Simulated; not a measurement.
# Si2O6Na4, r2SCAN: a self-consistent calculation at fixed positions

Program: an electronic-structure code (development build), plane waves with its own PAW datasets. The cell is strained, with displaced atoms. It was generated, and needn't be a real material.

## Input

Lengths are in Å, energies in eV and positions fractional. Keys for the starting density, mixing and convergence are left out.

```yaml
crystal:
  lattice:
    - [0.038621, 6.100395, 0.032151]
    - [5.224254, -3.01674, -0.018943]
    - [0.002645, -0.025689, -4.85897]
  atoms:
    - { symbol: Si, position: [0.160984, 0.996554, 0.430928] }
    - { symbol: Si, position: [0.832063, 0.998296, 0.930846] }
    - { symbol: O, position: [0.417766, 0.267213, 0.508253] }
    - { symbol: O, position: [0.583557, 0.737148, 0.001999] }
    - { symbol: O, position: [0.153666, 0.73681, 0.489847] }
    - { symbol: O, position: [0.847032, 0.262506, 0.991701] }
    - { symbol: Na, position: [0.504887, 0.333079, 0.990328] }
    - { symbol: Na, position: [0.494309, 0.666319, 0.506665] }
    - { symbol: Na, position: [0.175014, 0.674893, 0.999468] }
    - { symbol: Na, position: [0.821729, 0.325707, 0.506955] }
    - { symbol: O, position: [0.07979, 0.0104, 0.098858] }
    - { symbol: O, position: [0.911518, 0.995921, 0.597489] }
kpoints:
  mp_grid: { grid: [4, 4, 4], shift: [0.5, 0.0, 0.0] }
magnetization:
  spin_polarized: false
scf:
  occupations: { method: fermi_dirac, width: 0.1392 }
  lower_state_search: "off"
hamiltonian:
  pseudopotentials: { kind: paw }
  xc: r2scan
basis:
  ecutwfc: 500
```

## Result

- Free energy: -10658.7925 eV per cell, -888.2327 eV per atom (its zero depends on the PAW datasets)
- Energy extrapolated to zero smearing: -10658.7925 eV per cell
- Valence electrons: 80
- k-points at the start of the run: 32
- Spin: not polarised

Electrons near each atom are the smooth valence density's integral over a sphere (radii in Å: Si 1.40, O 0.95, Na 1.40). The spheres may overlap, only waves up to 11 Å⁻¹ are summed, and the values aren't ionic charges.

| Atom | Electrons |
|---|---|
| Si 1 | 6.78 |
| Si 2 | 7.18 |
| O 3 | 5.82 |
| O 4 | 5.86 |
| O 5 | 5.87 |
| O 6 | 5.87 |
| Na 7 | 8.42 |
| Na 8 | 8.44 |
| Na 9 | 8.40 |
| Na 10 | 8.42 |
| O 11 | 5.96 |
| O 12 | 5.94 |

Long-wave Fourier components of the smooth valence density, as the integral over the cell of the density times exp(-iG·r), in electrons:

| h k l | d, Å | Re | Im |
|---|---|---|---|
| 1 0 0 | 5.302 | -0.04 | 0.40 |
| 1 -1 0 | 5.244 | 0.69 | 0.42 |
| 0 1 0 | 5.243 | -1.20 | -0.17 |
| 0 0 1 | 4.859 | -0.01 | 1.28 |
| 1 0 -1 | 3.598 | 4.73 | 0.09 |
| 1 -1 -1 | 3.581 | 3.66 | -0.61 |
| 1 0 1 | 3.567 | -4.24 | -1.80 |
| 0 1 1 | 3.566 | 1.22 | -0.61 |
| 0 1 -1 | 3.562 | -0.87 | 0.51 |
| 1 -1 1 | 3.547 | -3.45 | -0.62 |
| 2 -1 0 | 3.050 | -24.9 | 0.19 |
| 1 1 0 | 3.050 | 27.2 | 0.26 |
| 1 -2 0 | 3.016 | 25.6 | 0.80 |
| 2 0 0 | 2.651 | 9.87 | 0.07 |

This state isn't known to be the ground state.
